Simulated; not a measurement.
# SiNi3Dy, PBE: a self-consistent calculation at fixed positions

Program: an electronic-structure code (development build), plane waves with its own PAW datasets. The cell is disordered. It was generated, and needn't be a real material.

## Input

Lengths are in Å, energies in eV and positions fractional. Keys for the starting density, mixing and convergence are left out.

```yaml
crystal:
  lattice:
    - [4.613681, -0.819136, 0.179931]
    - [-0.261912, 4.172118, 0.761154]
    - [0.636253, 0.168763, 4.292444]
  atoms:
    - { symbol: Si, position: [0.238406, 0.641692, 0.824084] }
    - { symbol: Ni, position: [0.169524, 0.209971, 0.579492] }
    - { symbol: Ni, position: [0.639593, 0.425287, 0.67925] }
    - { symbol: Ni, position: [0.111142, 0.742617, 0.35886] }
    - { symbol: Dy, position: [0.686857, 0.858105, 0.077402] }
kpoints:
  mp_grid: { grid: [4, 5, 4], shift: [0.5, 0.5, 0.5] }
magnetization:
  spin_polarized: false
scf:
  occupations: { method: fermi_dirac }
  lower_state_search: "off"
hamiltonian:
  pseudopotentials: { kind: paw }
  xc: pbe
basis:
  ecutwfc: 420
```

## Result

- Free energy: -28757.0209 eV per cell, -5751.4042 eV per atom (its zero depends on the PAW datasets)
- Energy extrapolated to zero smearing: -28756.6001 eV per cell
- Valence electrons: 78
- k-points at the start of the run: 40
- Spin: not polarised

Electrons near each atom are the smooth valence density's integral over a sphere (radii in Å: Si 1.40, Ni 1.38, Dy 1.40). The spheres may overlap, only waves up to 11 Å⁻¹ are summed, and the values aren't ionic charges.

| Atom | Electrons |
|---|---|
| Si 1 | 3.71 |
| Ni 2 | 17.79 |
| Ni 3 | 17.73 |
| Ni 4 | 18.05 |
| Dy 5 | 18.14 |

Long-wave Fourier components of the smooth valence density, as its integral over the cell times exp(-iG·r), in electrons:

| h k l | d, Å | Re | Im |
|---|---|---|---|
| 1 0 0 | 4.443 | 3.65 | 0.48 |
| 0 0 1 | 4.133 | -15.4 | 4.08 |
| 0 1 0 | 4.002 | -2.32 | 6.84 |
| 1 -1 0 | 3.480 | 12.9 | -8.01 |
| 1 0 1 | 3.453 | -17.8 | 11.8 |
| 0 1 1 | 3.333 | 37.4 | 1.71 |
| 1 0 -1 | 2.726 | -7.98 | 30.2 |
| 1 -1 -1 | 2.717 | -8.88 | 5.60 |
| 1 1 0 | 2.639 | -0.37 | -0.05 |
| 1 1 1 | 2.618 | 6.37 | 12.1 |
| 1 -1 1 | 2.610 | 4.76 | 29.5 |
| 0 1 -1 | 2.565 | -15.7 | 24.8 |
| 2 0 0 | 2.222 | -13.2 | -38.9 |
| 2 -1 0 | 2.214 | -6.15 | 0.50 |

This state isn't known to be the ground state.
